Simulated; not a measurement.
# Pb2V6, PBE: a self-consistent calculation at fixed positions

Program: an electronic-structure code (development build), plane waves with its own PAW datasets. The cell is disordered. It was generated, and needn't be a real material.

## Input

Lengths are in Å, energies in eV and positions fractional. Keys for the starting density, mixing and convergence are left out.

```yaml
crystal:
  lattice:
    - [4.387678, -0.399318, -0.364863]
    - [0.325825, 5.317432, -0.109508]
    - [0.5822, -0.349799, 5.270226]
  atoms:
    - { symbol: Pb, position: [0.512889, 0.203987, 0.814131] }
    - { symbol: Pb, position: [0.375152, 0.415907, 0.220551] }
    - { symbol: V, position: [0.22542, 0.954958, 0.490499] }
    - { symbol: V, position: [0.749004, 0.151828, 0.381412] }
    - { symbol: V, position: [0.894769, 0.627957, 0.246867] }
    - { symbol: V, position: [0.981241, 0.994224, 0.928119] }
    - { symbol: V, position: [0.851428, 0.561517, 0.713027] }
    - { symbol: V, position: [0.467348, 0.837356, 0.068297] }
kpoints:
  mp_grid: { grid: [4, 4, 4], shift: [0.0, 0.0, 0.5] }
magnetization:
  spin_polarized: false
scf:
  occupations: { method: fermi_dirac }
  lower_state_search: "off"
hamiltonian:
  pseudopotentials: { kind: paw }
  xc: pbe
basis:
  ecutwfc: 420
```

## Result

- Free energy: -41276.4510 eV per cell, -5159.5564 eV per atom (its zero depends on the PAW datasets)
- Energy extrapolated to zero smearing: -41276.2838 eV per cell
- Valence electrons: 106
- k-points at the start of the run: 32
- Spin: not polarised

Electrons near each atom are the smooth valence density's integral over a sphere (radii in Å: Pb 1.40, V 1.40). The spheres may overlap, only waves up to 11 Å⁻¹ are summed, and the values aren't ionic charges.

| Atom | Electrons |
|---|---|
| Pb 1 | 12.93 |
| Pb 2 | 12.79 |
| V 3 | 12.54 |
| V 4 | 12.70 |
| V 5 | 12.67 |
| V 6 | 12.63 |
| V 7 | 12.22 |
| V 8 | 12.82 |

Long-wave Fourier components of the smooth valence density, as the integral over the cell of the density times exp(-iG·r), in electrons:

| h k l | d, Å | Re | Im |
|---|---|---|---|
| 0 1 0 | 5.310 | 9.62 | -0.14 |
| 0 0 1 | 5.295 | 4.91 | -9.04 |
| 1 0 0 | 4.417 | -1.25 | 7.68 |
| 0 1 -1 | 3.906 | -3.75 | -0.07 |
| 0 1 1 | 3.610 | 6.33 | 11.7 |
| 1 0 1 | 3.444 | -10.6 | 3.01 |
| 1 -1 0 | 3.439 | -3.93 | -20.3 |
| 1 1 0 | 3.354 | 0.82 | 2.88 |
| 1 0 -1 | 3.342 | -3.26 | -4.64 |
| 1 -1 1 | 2.988 | 22.0 | 10.3 |
| 1 1 -1 | 2.868 | -7.04 | 4.82 |
| 1 1 1 | 2.800 | 2.25 | 1.23 |
| 1 -1 -1 | 2.790 | -3.31 | 9.45 |
| 0 2 0 | 2.655 | 10.9 | -6.41 |

This state isn't known to be the ground state.
